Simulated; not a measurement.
# As2Zr2Be2, r2SCAN: a self-consistent calculation at fixed positions

Program: an electronic-structure code (development build), plane waves with its own PAW datasets. The cell is a known structure type with other elements put in, at an estimated volume, with no exact symmetry. It was generated, and needn't be a real material.

## Input

Lengths are in Å, energies in eV and positions fractional. Keys for the starting density, mixing and convergence are left out.

```yaml
crystal:
  lattice:
    - [3.95603831, -0.02487532, 0.03648235]
    - [-0.02487532, 3.90364115, -0.02439855]
    - [0.06051812, -0.04047394, 6.61968993]
  atoms:
    - { symbol: As, position: [0.005819, 0.505706, 0.775542] }
    - { symbol: As, position: [0.491796, 0.992402, 0.231826] }
    - { symbol: Zr, position: [0.982487, 0.498131, 0.366239] }
    - { symbol: Zr, position: [0.504732, 0.970885, 0.631071] }
    - { symbol: Be, position: [0.040258, 0.005377, 0.006136] }
    - { symbol: Be, position: [0.465632, 0.546445, 0.020345] }
kpoints:
  mp_grid: { grid: [5, 5, 3], shift: [0.0, 0.0, 0.0] }
magnetization:
  spin_polarized: false
scf:
  occupations: { method: gaussian, width: 0.0515 }
  lower_state_search: "off"
hamiltonian:
  pseudopotentials: { kind: paw }
  xc: r2scan
basis:
  ecutwfc: 500
```

## Result

- Free energy: -18307.9038 eV per cell, -3051.3173 eV per atom (its zero depends on the PAW datasets)
- Energy extrapolated to zero smearing: -18307.9018 eV per cell
- Valence electrons: 58
- k-points at the start of the run: 38
- Spin: not polarised

Electrons near each atom are the smooth valence density's integral over a sphere (radii in Å: As 1.40, Zr 1.40, Be 1.31). The spheres may overlap, only waves up to 11 Å⁻¹ are summed, and the values aren't ionic charges.

| Atom | Electrons |
|---|---|
| As 1 | 14.29 |
| As 2 | 14.40 |
| Zr 3 | 10.01 |
| Zr 4 | 10.01 |
| Be 5 | 1.75 |
| Be 6 | 1.81 |

Long-wave Fourier components of the smooth valence density, as its integral over the cell times exp(-iG·r), in electrons:

| h k l | d, Å | Re | Im |
|---|---|---|---|
| 0 0 1 | 6.619 | -6.92 | -0.47 |
| 1 0 0 | 3.955 | -0.04 | -0.41 |
| 0 1 0 | 3.903 | -0.11 | 2.59 |
| 1 0 1 | 3.423 | 0.83 | 10.5 |
| 0 1 -1 | 3.380 | 0.34 | 11.1 |
| 1 0 -1 | 3.368 | 0.39 | -12.8 |
| 0 1 1 | 3.344 | -1.27 | -12.0 |
| 0 0 2 | 3.309 | -20.3 | 0.69 |
| 1 -1 0 | 2.796 | -29.2 | 0.73 |
| 1 1 0 | 2.761 | -28.8 | -1.92 |
| 1 -1 1 | 2.596 | 3.35 | -0.15 |
| 1 0 2 | 2.561 | -0.36 | 14.9 |
| 1 -1 -1 | 2.556 | 5.43 | -0.41 |
| 1 1 1 | 2.552 | 3.00 | 0.81 |

This state isn't known to be the ground state.
